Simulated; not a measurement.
# Ir2CGa2Ce, r2SCAN: a self-consistent calculation at fixed positions

Program: an electronic-structure code (development build), plane waves with its own PAW datasets. The cell is a known structure type with other elements put in, then strained and with its atoms displaced. It was generated, and needn't be a real material.

## Input

Lengths are in Å, energies in eV and positions fractional. Keys for the starting density, mixing and convergence are left out.

```yaml
crystal:
  lattice:
    - [0.103815, 4.14578, -0.006334]
    - [4.076894, 0.103815, -0.04576]
    - [2.151921, 2.133319, -5.624322]
  atoms:
    - { symbol: Ir, position: [0.758018, 0.247773, 0.489887] }
    - { symbol: Ir, position: [0.251019, 0.747891, 0.487857] }
    - { symbol: C, position: [0.000831, 0.006733, 0.00031] }
    - { symbol: Ga, position: [0.153344, 0.148661, 0.707343] }
    - { symbol: Ga, position: [0.849327, 0.85655, 0.30038] }
    - { symbol: Ce, position: [0.5174, 0.49639, 0.991997] }
kpoints:
  mp_grid: { grid: [5, 5, 3], shift: [0.5, 0.0, 0.5] }
magnetization:
  spin_polarized: false
scf:
  occupations: { method: cold, width: 0.1829 }
  lower_state_search: standard
hamiltonian:
  pseudopotentials: { kind: paw }
  xc: r2scan
basis:
  ecutwfc: 500
```

## Result

- Free energy: -38318.1605 eV per cell, -6386.3601 eV per atom (its zero depends on the PAW datasets)
- Energy extrapolated to zero smearing: -38318.1494 eV per cell
- Valence electrons: 76
- k-points at the start of the run: 38
- Spin: not polarised

Electrons near each atom are the smooth valence density's integral over a sphere (radii in Å: Ir 1.40, C 1.06, Ga 1.40, Ce 1.40). The spheres may overlap, only waves up to 11 Å⁻¹ are summed, and the values aren't ionic charges.

| Atom | Electrons |
|---|---|
| Ir 1 | 16.34 |
| Ir 2 | 16.34 |
| C 3 | 4.25 |
| Ga 4 | 13.64 |
| Ga 5 | 13.87 |
| Ce 6 | 9.14 |

Long-wave Fourier components of the smooth valence density, as its integral over the cell times exp(-iG·r), in electrons:

| h k l | d, Å | Re | Im |
|---|---|---|---|
| 0 0 1 | 5.597 | -23.4 | -1.44 |
| 1 0 1 | 3.887 | 8.58 | -0.08 |
| 1 0 0 | 3.882 | 9.08 | 0.59 |
| 0 1 1 | 3.854 | 8.80 | -1.09 |
| 0 1 0 | 3.800 | 9.13 | -0.48 |
| 1 1 1 | 2.980 | 5.22 | -2.30 |
| 1 -1 0 | 2.833 | 5.12 | 0.49 |
| 0 0 2 | 2.799 | 10.0 | 3.69 |
| 0 1 2 | 2.782 | -18.3 | 0.44 |
| 1 0 2 | 2.775 | -17.2 | 1.02 |
| 1 0 -1 | 2.769 | -18.3 | 0.37 |
| 0 1 -1 | 2.721 | -17.7 | -0.12 |
| 1 1 2 | 2.650 | 18.3 | 2.47 |
| 1 1 0 | 2.611 | 17.7 | -0.50 |

This state isn't known to be the ground state.
